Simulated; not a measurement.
# Se4Fe, a composed functional: a self-consistent calculation at fixed positions

Program: an electronic-structure code (development build), plane waves with its own PAW datasets. The system is an isolated atom, molecule or cluster in a periodic box.

## Input

Lengths are in Å, energies in eV and positions fractional. Keys for the starting density, mixing and convergence are left out.

```yaml
crystal:
  lattice:
    - [14.413838, 0.0, 0.0]
    - [0.0, 14.413838, 0.0]
    - [0.0, 0.0, 14.413838]
  atoms:
    - { symbol: Se, position: [0.536346338, 0.408301458, 0.378925759] }
    - { symbol: Se, position: [0.378051682, 0.591186464, 0.462119925] }
    - { symbol: Se, position: [0.463653662, 0.408301458, 0.621074241] }
    - { symbol: Fe, position: [0.5, 0.5, 0.5], spin: 4 }
    - { symbol: Se, position: [0.621948318, 0.591186464, 0.537880075] }
kpoints:
  mp_grid: { grid: [1, 1, 1], shift: [0, 0, 0] }
magnetization:
  spin_polarized: true
scf:
  occupations: { method: fermi_dirac }
hamiltonian:
  pseudopotentials: { kind: paw }
  xc: { exchange: pbe, correlation: pbe, exx: { coeff: 0.066 } }
basis:
  ecutwfc: 420
```

## Result

- Free energy: -26354.4153 eV per cell, -5270.8831 eV per atom (its zero depends on the PAW datasets)
- Valence electrons: 80
- k-points at the start of the run: 1
- Spin: collinear
- Total spin moment of the cell: about 4.0 μB

Electrons near each atom are the smooth valence density's integral over a sphere (radii in Å: Se 1.40, Fe 1.40). The spheres may overlap, only waves up to 11 Å⁻¹ are summed, and the values aren't ionic charges. The spin moments are the program's own, from other spheres that don't overlap.

| Atom | Electrons | Spin moment, μB |
|---|---|---|
| Se 1 | 14.75 | 0.30 |
| Se 2 | 14.75 | 0.31 |
| Se 3 | 14.75 | 0.30 |
| Fe 4 | 15.97 | 1.25 |
| Se 5 | 14.75 | 0.31 |

Long-wave Fourier components of the smooth valence density, as its integral over the cell times exp(-iG·r), in electrons:

| h k l | d, Å | Re | Im |
|---|---|---|---|
| 0 0 1 | 14.414 | -68.9 | 0.00 |
| 0 1 0 | 14.414 | -68.4 | -0.08 |
| 1 0 0 | 14.414 | -68.8 | 0.00 |
| 0 1 1 | 10.192 | 59.2 | -4.02 |
| 0 1 -1 | 10.192 | 59.2 | -4.02 |
| 1 0 1 | 10.192 | 58.4 | 0.00 |
| 1 0 -1 | 10.192 | 58.9 | 0.00 |
| 1 1 0 | 10.192 | 59.1 | 4.26 |
| 1 -1 0 | 10.192 | 59.1 | -4.26 |
| 1 1 1 | 8.322 | -50.5 | -5.33 |
| 1 1 -1 | 8.322 | -50.9 | 5.04 |
| 1 -1 1 | 8.322 | -50.5 | 5.33 |
| 1 -1 -1 | 8.322 | -50.9 | -5.04 |
| 0 0 2 | 7.207 | 42.6 | 0.00 |

This state isn't known to be the ground state.
